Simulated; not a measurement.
# S4Cs2Pd3, LDA: a self-consistent calculation at fixed positions

Program: an electronic-structure code (development build), plane waves with its own PAW datasets. The cell is strained, with displaced atoms. It was generated, and needn't be a real material.

## Input

Lengths are in Å, energies in eV and positions fractional. Keys for the starting density, mixing and convergence are left out.

```yaml
crystal:
  lattice:
    - [3.226523, 0.196603, 5.681223]
    - [3.07594, -7.150503, -0.169932]
    - [3.134049, -0.103198, -5.625058]
  atoms:
    - { symbol: S, position: [0.539797, 0.206745, 0.236147] }
    - { symbol: S, position: [0.235996, 0.211614, 0.581941] }
    - { symbol: S, position: [0.454546, 0.758683, 0.778716] }
    - { symbol: S, position: [0.783573, 0.782405, 0.451973] }
    - { symbol: Cs, position: [0.17518, 0.663915, 0.171273] }
    - { symbol: Cs, position: [0.845762, 0.306522, 0.832944] }
    - { symbol: Pd, position: [0.507529, 0.976227, 0.502479] }
    - { symbol: Pd, position: [0.988904, 0.010614, 0.522994] }
    - { symbol: Pd, position: [0.521722, 0.98565, 0.034686] }
kpoints:
  mp_grid: { grid: [4, 3, 4], shift: [0.5, 0.5, 0.0] }
magnetization:
  spin_polarized: false
scf:
  occupations: { method: fermi_dirac, width: 0.0203 }
  lower_state_search: "off"
hamiltonian:
  pseudopotentials: { kind: paw }
  xc: lda
basis:
  ecutwfc: 420
```

## Result

- Free energy: -35027.3890 eV per cell, -3891.9321 eV per atom (its zero depends on the PAW datasets)
- Energy extrapolated to zero smearing: -35027.3890 eV per cell
- Valence electrons: 96
- k-points at the start of the run: 24
- Spin: not polarised

Electrons near each atom are the smooth valence density's integral over a sphere (radii in Å: S 1.32, Cs 1.40, Pd 1.40). The spheres may overlap, only waves up to 11 Å⁻¹ are summed, and the values aren't ionic charges.

| Atom | Electrons |
|---|---|
| S 1 | 5.34 |
| S 2 | 5.22 |
| S 3 | 5.17 |
| S 4 | 5.40 |
| Cs 5 | 6.66 |
| Cs 6 | 6.66 |
| Pd 7 | 17.39 |
| Pd 8 | 17.28 |
| Pd 9 | 17.37 |

Long-wave Fourier components of the smooth valence density, as the integral over the cell of the density times exp(-iG·r), in electrons:

| h k l | d, Å | Re | Im |
|---|---|---|---|
| 0 1 0 | 7.187 | 47.2 | 2.51 |
| 1 0 -1 | 5.646 | -11.6 | -6.20 |
| 1 0 0 | 5.293 | -16.7 | 3.23 |
| 0 1 1 | 5.142 | -15.2 | -0.90 |
| 0 0 1 | 5.137 | -16.9 | -0.07 |
| 1 1 0 | 5.112 | -16.2 | -0.18 |
| 1 -1 -1 | 4.560 | -19.4 | -6.53 |
| 1 1 -1 | 4.329 | -20.6 | -4.06 |
| 1 -1 0 | 3.731 | -17.2 | 8.57 |
| 0 2 1 | 3.616 | -16.2 | -2.94 |
| 0 1 -1 | 3.611 | -18.9 | 0.55 |
| 0 2 0 | 3.594 | 21.1 | 1.93 |
| 1 2 0 | 3.546 | -17.6 | -3.95 |
| 2 0 -1 | 3.224 | -0.28 | -3.36 |

This state isn't known to be the ground state.
